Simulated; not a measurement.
# AuTmSn, PBE: a self-consistent calculation at fixed positions

Program: an electronic-structure code (development build), plane waves with its own PAW datasets. The cell is strained, with displaced atoms. It was generated, and needn't be a real material.

## Input

Lengths are in Å, energies in eV and positions fractional. Keys for the starting density, mixing and convergence are left out.

```yaml
crystal:
  lattice:
    - [-0.057251, 3.302933, 3.289862]
    - [3.247892, -0.011642, 3.244254]
    - [3.243842, 3.253274, -0.007592]
  atoms:
    - { symbol: Au, position: [0.259837, 0.224147, 0.236196] }
    - { symbol: Tm, position: [0.51033, 0.523989, 0.535239] }
    - { symbol: Sn, position: [0.971275, 0.037908, 0.002811] }
kpoints:
  mp_grid: { grid: [5, 5, 5], shift: [0.5, 0.0, 0.5] }
magnetization:
  spin_polarized: true
scf:
  occupations: { method: fermi_dirac }
hamiltonian:
  pseudopotentials: { kind: paw }
  xc: pbe
basis:
  ecutwfc: 420
```

## Result

- Free energy: -32086.7584 eV per cell, -10695.5861 eV per atom (its zero depends on the PAW datasets)
- Energy extrapolated to zero smearing: -32086.6384 eV per cell
- Valence electrons: 56
- k-points at the start of the run: 63
- Spin: collinear
- Total spin moment of the cell: about 1.5 μB

Electrons near each atom are the smooth valence density's integral over a sphere (radii in Å: Au 1.40, Tm 1.40, Sn 1.40). The spheres may overlap, only waves up to 11 Å⁻¹ are summed, and the values aren't ionic charges. The spin moments are the program's own, from other spheres that don't overlap.

| Atom | Electrons | Spin moment, μB |
|---|---|---|
| Au 1 | 18.13 | 0.01 |
| Tm 2 | 20.96 | 1.45 |
| Sn 3 | 12.40 | 0.01 |

Long-wave Fourier components of the smooth valence density, as its integral over the cell times exp(-iG·r), in electrons:

| h k l | d, Å | Re | Im |
|---|---|---|---|
| 1 0 0 | 3.842 | -8.95 | -11.1 |
| 0 1 0 | 3.771 | -5.76 | -13.3 |
| 0 0 1 | 3.765 | -6.28 | -10.1 |
| 1 1 1 | 3.753 | -8.93 | 20.3 |
| 1 0 1 | 3.283 | 11.9 | -3.55 |
| 0 1 1 | 3.274 | 11.7 | -11.3 |
| 1 1 0 | 3.270 | 12.3 | -5.29 |
| 1 -1 0 | 2.340 | 27.6 | 1.71 |
| 1 0 -1 | 2.333 | 28.0 | 1.98 |
| 2 1 1 | 2.330 | 26.6 | -4.64 |
| 0 1 -1 | 2.304 | 27.8 | 0.23 |
| 1 1 2 | 2.297 | 24.8 | -6.26 |
| 1 2 1 | 2.295 | 24.9 | -6.22 |
| 2 0 1 | 1.998 | -5.77 | 12.7 |

This state isn't known to be the ground state. An open f shell has many self-consistent states, and a run often ends in a higher one.
